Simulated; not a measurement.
# HgCa, PBE: a self-consistent calculation at fixed positions

Program: an electronic-structure code (development build), plane waves with its own PAW datasets. The cell is a known structure type with other elements put in, then strained and with its atoms displaced. It was generated, and needn't be a real material.

## Input

Lengths are in Å, energies in eV and positions fractional. Keys for the starting density, mixing and convergence are left out.

```yaml
crystal:
  lattice:
    - [3.289369, -0.067498, 0.008373]
    - [-0.067498, 3.169244, -0.025389]
    - [0.01078, -0.032687, 4.251472]
  atoms:
    - { symbol: Hg, position: [0.954739, 0.069967, 0.948597] }
    - { symbol: Ca, position: [0.469255, 0.622325, 0.50259] }
kpoints:
  mp_grid: { grid: [6, 6, 4], shift: [0.0, 0.5, 0.0] }
magnetization:
  spin_polarized: false
scf:
  occupations: { method: fermi_dirac }
  lower_state_search: "off"
hamiltonian:
  pseudopotentials: { kind: paw }
  xc: pbe
basis:
  ecutwfc: 420
```

## Result

- Free energy: -15630.7117 eV per cell, -7815.3558 eV per atom (its zero depends on the PAW datasets)
- Energy extrapolated to zero smearing: -15630.6878 eV per cell
- Valence electrons: 30
- k-points at the start of the run: 72
- Spin: not polarised

Electrons near each atom are the smooth valence density's integral over a sphere (radii in Å: Hg 1.40, Ca 1.40). The spheres may overlap, only waves up to 11 Å⁻¹ are summed, and the values aren't ionic charges.

| Atom | Electrons |
|---|---|
| Hg 1 | 18.74 |
| Ca 2 | 8.63 |

Long-wave Fourier components of the smooth valence density, as its integral over the cell times exp(-iG·r), in electrons:

| h k l | d, Å | Re | Im |
|---|---|---|---|
| 0 0 1 | 4.251 | 7.66 | 5.10 |
| 1 0 0 | 3.287 | 7.01 | 2.63 |
| 0 1 0 | 3.167 | 7.61 | -1.47 |
| 1 0 1 | 2.606 | 13.8 | 7.10 |
| 1 0 -1 | 2.595 | 15.6 | 0.58 |
| 0 1 -1 | 2.559 | 11.2 | -10.7 |
| 0 1 1 | 2.521 | 13.8 | -4.55 |
| 1 -1 0 | 2.330 | 9.71 | 9.97 |
| 1 1 0 | 2.235 | 12.5 | -3.69 |
| 0 0 2 | 2.126 | 10.6 | 4.97 |
| 1 -1 1 | 2.056 | 1.79 | 3.86 |
| 1 -1 -1 | 2.030 | 5.15 | -0.02 |
| 1 1 -1 | 1.984 | 3.69 | -1.57 |
| 1 1 1 | 1.972 | 4.43 | 3.24 |

This state isn't known to be the ground state.
